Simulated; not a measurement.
# BaZnC2O6, r2SCAN: a self-consistent calculation at fixed positions

Program: an electronic-structure code (development build), plane waves with its own PAW datasets. The cell is a known structure type with other elements put in, at an estimated volume. It was generated, and needn't be a real material.

## Input

Lengths are in Å, energies in eV and positions fractional. Keys for the starting density, mixing and convergence are left out.

```yaml
crystal:
  lattice:
    - [5.078629, 0.0, 0.0]
    - [-2.539315, 4.398223, 0.0]
    - [0.0, -2.932145, 5.653034]
  atoms:
    - { symbol: Ba, position: [0.0, 0.0, 0.0] }
    - { symbol: Zn, position: [0.5, 0.0, 0.5] }
    - { symbol: C, position: [0.2392, 0.4784, 0.7176] }
    - { symbol: C, position: [0.7608, 0.5216, 0.2824] }
    - { symbol: O, position: [0.4056, 0.3542, 0.7248] }
    - { symbol: O, position: [0.3706, 0.7762, 0.7248] }
    - { symbol: O, position: [0.9486, 0.3192, 0.7248] }
    - { symbol: O, position: [0.6294, 0.6808, 0.2752] }
    - { symbol: O, position: [0.0514, 0.6458, 0.2752] }
    - { symbol: O, position: [0.5944, 0.2238, 0.2752] }
kpoints:
  mp_grid: { grid: [4, 5, 3], shift: [0.0, 0.0, 0.0] }
magnetization:
  spin_polarized: false
scf:
  occupations: { method: tetrahedron }
  lower_state_search: "off"
hamiltonian:
  pseudopotentials: { kind: paw }
  xc: r2scan
basis:
  ecutwfc: 500
```

## Result

- Free energy: -13209.1366 eV per cell, -1320.9137 eV per atom (its zero depends on the PAW datasets)
- Valence electrons: 66
- k-points at the start of the run: 31
- Spin: not polarised

Electrons near each atom are the smooth valence density's integral over a sphere (radii in Å: Ba 1.40, Zn 1.40, C 1.06, O 0.95). The spheres may overlap, only waves up to 11 Å⁻¹ are summed, and the values aren't ionic charges.

| Atom | Electrons |
|---|---|
| Ba 1 | 7.28 |
| Zn 2 | 11.41 |
| C 3 | 5.87 |
| C 4 | 5.87 |
| O 5 | 5.99 |
| O 6 | 5.99 |
| O 7 | 5.99 |
| O 8 | 5.99 |
| O 9 | 5.99 |
| O 10 | 5.99 |

Long-wave Fourier components of the smooth valence density, as its integral over the cell times exp(-iG·r), in electrons:

| h k l | d, Å | Re | Im |
|---|---|---|---|
| 0 0 1 | 5.653 | -10.1 | 0.00 |
| 1 0 0 | 4.257 | -9.81 | 0.00 |
| 1 -1 0 | 4.257 | -9.81 | 0.00 |
| 0 1 -1 | 4.257 | -9.81 | 0.00 |
| 1 0 -1 | 3.904 | 0.59 | 0.00 |
| 0 1 0 | 3.904 | 0.59 | 0.00 |
| 1 -1 1 | 3.904 | 0.59 | 0.00 |
| 0 1 -2 | 3.053 | 25.4 | 0.00 |
| 1 0 1 | 3.053 | 25.4 | 0.00 |
| 1 -1 -1 | 3.053 | 25.4 | 0.00 |
| 0 0 2 | 2.826 | -17.0 | 0.00 |
| 1 0 -2 | 2.686 | 2.99 | 0.00 |
| 1 -1 2 | 2.686 | 2.99 | 0.00 |
| 0 1 1 | 2.686 | 2.99 | 0.00 |

This state isn't known to be the ground state.
